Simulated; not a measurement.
# Tl4Cl4, PBE: a self-consistent calculation at fixed positions

Program: an electronic-structure code (development build), plane waves with its own PAW datasets. The cell is strained, with displaced atoms. It was generated, and needn't be a real material.

## Input

Lengths are in Å, energies in eV and positions fractional. Keys for the starting density, mixing and convergence are left out.

```yaml
crystal:
  lattice:
    - [3.624821, -0.065299, -3.89973]
    - [-0.020609, 7.588434, 0.10999]
    - [3.896691, 0.044691, 4.1716]
  atoms:
    - { symbol: Tl, position: [0.994866, 0.012142, 0.983617] }
    - { symbol: Tl, position: [0.977463, 0.495093, 0.004285] }
    - { symbol: Tl, position: [0.509909, 0.99933, 0.496085] }
    - { symbol: Tl, position: [0.465776, 0.491761, 0.507802] }
    - { symbol: Cl, position: [0.016766, 0.264498, 0.508654] }
    - { symbol: Cl, position: [0.015966, 0.742142, 0.493764] }
    - { symbol: Cl, position: [0.502027, 0.245911, 0.994389] }
    - { symbol: Cl, position: [0.504872, 0.769536, 0.982254] }
kpoints:
  mp_grid: { grid: [4, 3, 3], shift: [0.5, 0.0, 0.0] }
magnetization:
  spin_polarized: false
scf:
  occupations: { method: cold, width: 0.0122 }
  lower_state_search: "off"
hamiltonian:
  pseudopotentials: { kind: paw }
  xc: pbe
basis:
  ecutwfc: 420
```

## Result

- Free energy: -50102.2495 eV per cell, -6262.7812 eV per atom (its zero depends on the PAW datasets)
- Energy extrapolated to zero smearing: -50102.2495 eV per cell
- Valence electrons: 80
- k-points at the start of the run: 18
- Spin: not polarised

Electrons near each atom are the smooth valence density's integral over a sphere (radii in Å: Tl 1.40, Cl 1.28). The spheres may overlap, only waves up to 11 Å⁻¹ are summed, and the values aren't ionic charges.

| Atom | Electrons |
|---|---|
| Tl 1 | 11.12 |
| Tl 2 | 11.11 |
| Tl 3 | 11.11 |
| Tl 4 | 11.13 |
| Cl 5 | 6.17 |
| Cl 6 | 6.16 |
| Cl 7 | 6.17 |
| Cl 8 | 6.16 |

Long-wave Fourier components of the smooth valence density, as its integral over the cell times exp(-iG·r), in electrons:

| h k l | d, Å | Re | Im |
|---|---|---|---|
| 0 1 0 | 7.586 | 0.03 | -1.77 |
| 0 0 1 | 5.694 | -0.07 | 2.00 |
| 1 0 0 | 5.310 | 0.07 | -0.69 |
| 0 1 1 | 4.587 | 1.64 | -0.06 |
| 0 1 -1 | 4.522 | 1.26 | -1.24 |
| 1 -1 0 | 4.399 | -1.47 | 2.14 |
| 1 1 0 | 4.303 | -1.76 | 1.12 |
| 1 0 -1 | 4.027 | 15.5 | 4.22 |
| 0 2 0 | 3.793 | 15.5 | 1.44 |
| 1 0 1 | 3.754 | 15.1 | 3.68 |
| 1 -1 -1 | 3.599 | 0.99 | -3.54 |
| 1 1 -1 | 3.516 | -0.39 | -5.75 |
| 1 -1 1 | 3.374 | -0.79 | -0.29 |
| 1 1 1 | 3.355 | 0.84 | -2.70 |

This state isn't known to be the ground state.
